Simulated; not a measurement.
# Ca10H10Br10, a composed functional: a self-consistent calculation at fixed positions

Program: an electronic-structure code (development build), plane waves with its own PAW datasets. The cell is a slab in vacuum. It was generated, and needn't be a real material.

## Input

Lengths are in Å, energies in eV and positions fractional. Keys for the starting density, mixing and convergence are left out.

```yaml
crystal:
  lattice:
    - [8.239287, 0.0, 0.0]
    - [0.048059, 3.978799, 0.0]
    - [0.0, 0.0, 35.44351526]
  atoms:
    - { symbol: Ca, position: [0.130174, 0.990252, 0.31204675] }
    - { symbol: Ca, position: [0.114904, 0.989032, 0.41433628] }
    - { symbol: Ca, position: [0.126524, 0.042006, 0.52175247] }
    - { symbol: Ca, position: [0.128234, 0.012671, 0.6414452] }
    - { symbol: Ca, position: [0.130383, 0.114003, 0.75118042] }
    - { symbol: Ca, position: [0.878308, 0.495068, 0.2398182] }
    - { symbol: Ca, position: [0.884864, 0.50782, 0.35509916] }
    - { symbol: Ca, position: [0.862925, 0.464148, 0.47108093] }
    - { symbol: Ca, position: [0.88555, 0.508692, 0.58745097] }
    - { symbol: Ca, position: [0.835682, 0.539717, 0.69788171] }
    - { symbol: H, position: [0.008316, 0.955244, 0.24628046] }
    - { symbol: H, position: [0.985865, 0.017753, 0.36938745] }
    - { symbol: H, position: [0.98429, 0.033304, 0.47416944] }
    - { symbol: H, position: [0.016806, 0.05399, 0.58577113] }
    - { symbol: H, position: [0.979961, 0.049272, 0.69368036] }
    - { symbol: H, position: [0.953069, 0.491603, 0.30575353] }
    - { symbol: H, position: [0.999204, 0.534136, 0.41902802] }
    - { symbol: H, position: [0.011548, 0.49964, 0.5194132] }
    - { symbol: H, position: [0.010711, 0.543155, 0.63476107] }
    - { symbol: H, position: [0.977394, 0.564407, 0.75074021] }
    - { symbol: Br, position: [0.648683, 0.03367, 0.30750908] }
    - { symbol: Br, position: [0.681432, 0.974609, 0.40875883] }
    - { symbol: Br, position: [0.683579, 0.073529, 0.53014461] }
    - { symbol: Br, position: [0.662068, 0.978302, 0.63324236] }
    - { symbol: Br, position: [0.642373, 0.014631, 0.7601818] }
    - { symbol: Br, position: [0.333027, 0.456606, 0.24145402] }
    - { symbol: Br, position: [0.329001, 0.45167, 0.35870271] }
    - { symbol: Br, position: [0.322681, 0.537415, 0.46635573] }
    - { symbol: Br, position: [0.309632, 0.536575, 0.58594458] }
    - { symbol: Br, position: [0.323426, 0.542191, 0.70012326] }
kpoints:
  mp_grid: { grid: [3, 5, 1], shift: [0.0, 0.5, 0.0] }
magnetization:
  spin_polarized: false
scf:
  occupations: { method: fermi_dirac }
  lower_state_search: "off"
hamiltonian:
  pseudopotentials: { kind: paw }
  xc: { exchange: rpbe, correlation: vwn5 }
efield:
  axis: 3
  dipole_correction: true
basis:
  ecutwfc: 420
```

## Result

- Free energy: -46923.6724 eV per cell, -1564.1224 eV per atom (its zero depends on the PAW datasets)
- Energy extrapolated to zero smearing: -46923.6698 eV per cell
- Valence electrons: 180
- k-points at the start of the run: 8
- Spin: not polarised

Electrons near each atom are the smooth valence density's integral over a sphere (radii in Å: Ca 1.40, H 0.66, Br 1.40). The spheres may overlap, only waves up to 11 Å⁻¹ are summed, and the values aren't ionic charges.

| Atom | Electrons |
|---|---|
| Ca 1 | 8.33 |
| Ca 2 | 8.49 |
| Ca 3 | 8.42 |
| Ca 4 | 8.42 |
| Ca 5 | 8.31 |
| Ca 6 | 8.27 |
| Ca 7 | 8.52 |
| Ca 8 | 8.47 |
| Ca 9 | 8.44 |
| Ca 10 | 8.31 |
| H 11 | 0.67 |
| H 12 | 0.77 |
| H 13 | 0.76 |
| H 14 | 0.73 |
| H 15 | 0.72 |
| H 16 | 0.75 |
| H 17 | 0.74 |
| H 18 | 0.74 |
| H 19 | 0.75 |
| H 20 | 0.69 |
| Br 21 | 6.08 |
| Br 22 | 6.12 |
| Br 23 | 6.13 |
| Br 24 | 6.12 |
| Br 25 | 6.06 |
| Br 26 | 6.04 |
| Br 27 | 6.11 |
| Br 28 | 6.13 |
| Br 29 | 6.12 |
| Br 30 | 6.11 |

Long-wave Fourier components of the smooth valence density, as the integral over the cell of the density times exp(-iG·r), in electrons:

| h k l | d, Å | Re | Im |
|---|---|---|---|
| 0 0 1 | 35.444 | -99.3 | -0.72 |
| 0 0 2 | 17.722 | -19.4 | 1.51 |
| 0 0 3 | 11.815 | 28.0 | -2.61 |
| 0 0 4 | 8.861 | 13.7 | 0.97 |
| 1 0 0 | 8.239 | 40.7 | -0.18 |
| 1 0 1 | 8.025 | -25.2 | -1.64 |
| 1 0 -1 | 8.025 | -25.0 | 2.18 |
| 1 0 2 | 7.471 | 0.30 | 0.39 |
| 1 0 -2 | 7.471 | -0.44 | -0.12 |
| 0 0 5 | 7.089 | -5.76 | 3.50 |
| 1 0 3 | 6.758 | 4.20 | -0.48 |
| 1 0 -3 | 6.758 | 6.80 | -0.78 |
| 1 0 4 | 6.034 | 2.73 | 1.44 |
| 1 0 -4 | 6.034 | 1.12 | -1.97 |

This state isn't known to be the ground state.
